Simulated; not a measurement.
# GdPd, PBE: a self-consistent calculation at fixed positions

Program: an electronic-structure code (development build), plane waves with its own PAW datasets. The cell is a known structure type with other elements put in, at an estimated volume. It was generated, and needn't be a real material.

## Input

Lengths are in Å, energies in eV and positions fractional. Keys for the starting density, mixing and convergence are left out.

```yaml
crystal:
  lattice:
    - [3.547356, 0.0, 0.0]
    - [0.0, 3.547356, 0.0]
    - [0.0, 0.0, 3.547356]
  atoms:
    - { symbol: Gd, position: [0.5, 0.5, 0.5] }
    - { symbol: Pd, position: [0.0, 0.0, 0.0] }
kpoints:
  mp_grid: { grid: [5, 5, 5], shift: [0.0, 0.0, 0.0] }
magnetization:
  spin_polarized: false
scf:
  occupations: { method: gaussian, width: 0.0282 }
  lower_state_search: "off"
hamiltonian:
  pseudopotentials: { kind: paw }
  xc: pbe
basis:
  ecutwfc: 420
```

## Result

- Free energy: -16299.1345 eV per cell, -8149.5673 eV per atom (its zero depends on the PAW datasets)
- Energy extrapolated to zero smearing: -16299.1275 eV per cell
- Valence electrons: 36
- k-points at the start of the run: 10
- Spin: not polarised

Electrons near each atom are the smooth valence density's integral over a sphere (radii in Å: Gd 1.40, Pd 1.40). The spheres may overlap, only waves up to 11 Å⁻¹ are summed, and the values aren't ionic charges.

| Atom | Electrons |
|---|---|
| Gd 1 | 15.87 |
| Pd 2 | 17.24 |

Long-wave Fourier components of the smooth valence density, as the integral over the cell of the density times exp(-iG·r), in electrons:

| h k l | d, Å | Re | Im |
|---|---|---|---|
| 0 0 1 | 3.547 | 1.17 | 0.00 |
| 0 1 0 | 3.547 | 1.17 | 0.00 |
| 1 0 0 | 3.547 | 1.17 | 0.00 |
| 0 1 1 | 2.508 | 18.7 | 0.00 |
| 0 1 -1 | 2.508 | 18.7 | 0.00 |
| 1 0 1 | 2.508 | 18.7 | 0.00 |
| 1 0 -1 | 2.508 | 18.7 | 0.00 |
| 1 1 0 | 2.508 | 18.7 | 0.00 |
| 1 -1 0 | 2.508 | 18.7 | 0.00 |
| 1 1 1 | 2.048 | 0.69 | 0.00 |
| 1 1 -1 | 2.048 | 0.69 | 0.00 |
| 1 -1 1 | 2.048 | 0.69 | 0.00 |
| 1 -1 -1 | 2.048 | 0.69 | 0.00 |
| 0 0 2 | 1.774 | 11.4 | 0.00 |

A later search on this cell and these settings reached a state 48 meV per atom lower, so the state above isn't the ground state. Spin polarisation was switched off, and a magnetic state may lie much lower.
